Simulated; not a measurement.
# Na2TeC2BaMg4Si3, PBE: a self-consistent calculation at fixed positions

Program: an electronic-structure code (development build), plane waves with its own PAW datasets. The cell is a stack of two films. It was generated, and needn't be a real material.

## Input

Lengths are in Å, energies in eV and positions fractional. Keys for the starting density, mixing and convergence are left out.

```yaml
crystal:
  lattice:
    - [4.724515, 0.046996, 0.012891]
    - [0.87107, 4.669061, -0.077493]
    - [0.035061, -0.223594, 13.110732]
  atoms:
    - { symbol: Na, position: [0.71536, 0.407919, 0.253411] }
    - { symbol: Na, position: [0.216739, 0.915256, 0.251591] }
    - { symbol: Te, position: [0.717947, 0.910369, 0.084522] }
    - { symbol: C, position: [0.323731, 0.308592, 0.083753] }
    - { symbol: C, position: [0.114397, 0.513719, 0.083637] }
    - { symbol: Ba, position: [0.157453, 0.573734, 0.620877] }
    - { symbol: Mg, position: [0.160849, 0.066964, 0.814149] }
    - { symbol: Mg, position: [0.661884, 0.576187, 0.813662] }
    - { symbol: Mg, position: [0.159196, 0.070433, 0.427584] }
    - { symbol: Mg, position: [0.661195, 0.571199, 0.426928] }
    - { symbol: Si, position: [0.15655, 0.573389, 0.923366] }
    - { symbol: Si, position: [0.66151, 0.066618, 0.706639] }
    - { symbol: Si, position: [0.66449, 0.074322, 0.532638] }
kpoints:
  mp_grid: { grid: [4, 4, 2], shift: [0.0, 0.0, 0.5] }
magnetization:
  spin_polarized: false
scf:
  occupations: { method: fermi_dirac }
  lower_state_search: "off"
hamiltonian:
  pseudopotentials: { kind: paw }
  xc: pbe
basis:
  ecutwfc: 420
```

## Result

- Free energy: -26001.6665 eV per cell, -2000.1282 eV per atom (its zero depends on the PAW datasets)
- Energy extrapolated to zero smearing: -26001.5786 eV per cell
- Valence electrons: 104
- k-points at the start of the run: 16
- Spin: not polarised

Electrons near each atom are the smooth valence density's integral over a sphere (radii in Å: Na 1.40, Te 1.40, C 1.06, Ba 1.40, Mg 1.40, Si 1.40). The spheres may overlap, only waves up to 11 Å⁻¹ are summed, and the values aren't ionic charges.

| Atom | Electrons |
|---|---|
| Na 1 | 8.36 |
| Na 2 | 8.36 |
| Te 3 | 14.02 |
| C 4 | 4.15 |
| C 5 | 4.27 |
| Ba 6 | 7.45 |
| Mg 7 | 8.98 |
| Mg 8 | 8.99 |
| Mg 9 | 8.99 |
| Mg 10 | 8.99 |
| Si 11 | 3.12 |
| Si 12 | 3.40 |
| Si 13 | 3.39 |

Long-wave Fourier components of the smooth valence density, as its integral over the cell times exp(-iG·r), in electrons:

| h k l | d, Å | Re | Im |
|---|---|---|---|
| 0 0 1 | 13.105 | 1.82 | -7.40 |
| 0 0 2 | 6.552 | -5.12 | 1.37 |
| 0 1 0 | 4.658 | 3.54 | 5.81 |
| 1 0 0 | 4.636 | 0.66 | 4.52 |
| 0 1 -1 | 4.437 | 4.60 | 8.93 |
| 1 0 1 | 4.386 | 4.46 | 7.56 |
| 0 0 3 | 4.368 | -14.4 | -19.1 |
| 1 0 -1 | 4.354 | -6.52 | 3.24 |
| 0 1 1 | 4.342 | 4.98 | -1.36 |
| 0 1 -2 | 3.859 | -2.32 | 5.63 |
| 1 0 2 | 3.805 | 4.30 | 2.48 |
| 1 0 -2 | 3.764 | -3.99 | 1.85 |
| 0 1 2 | 3.737 | 5.04 | -1.33 |
| 1 1 0 | 3.659 | 0.98 | -19.2 |

This state isn't known to be the ground state.
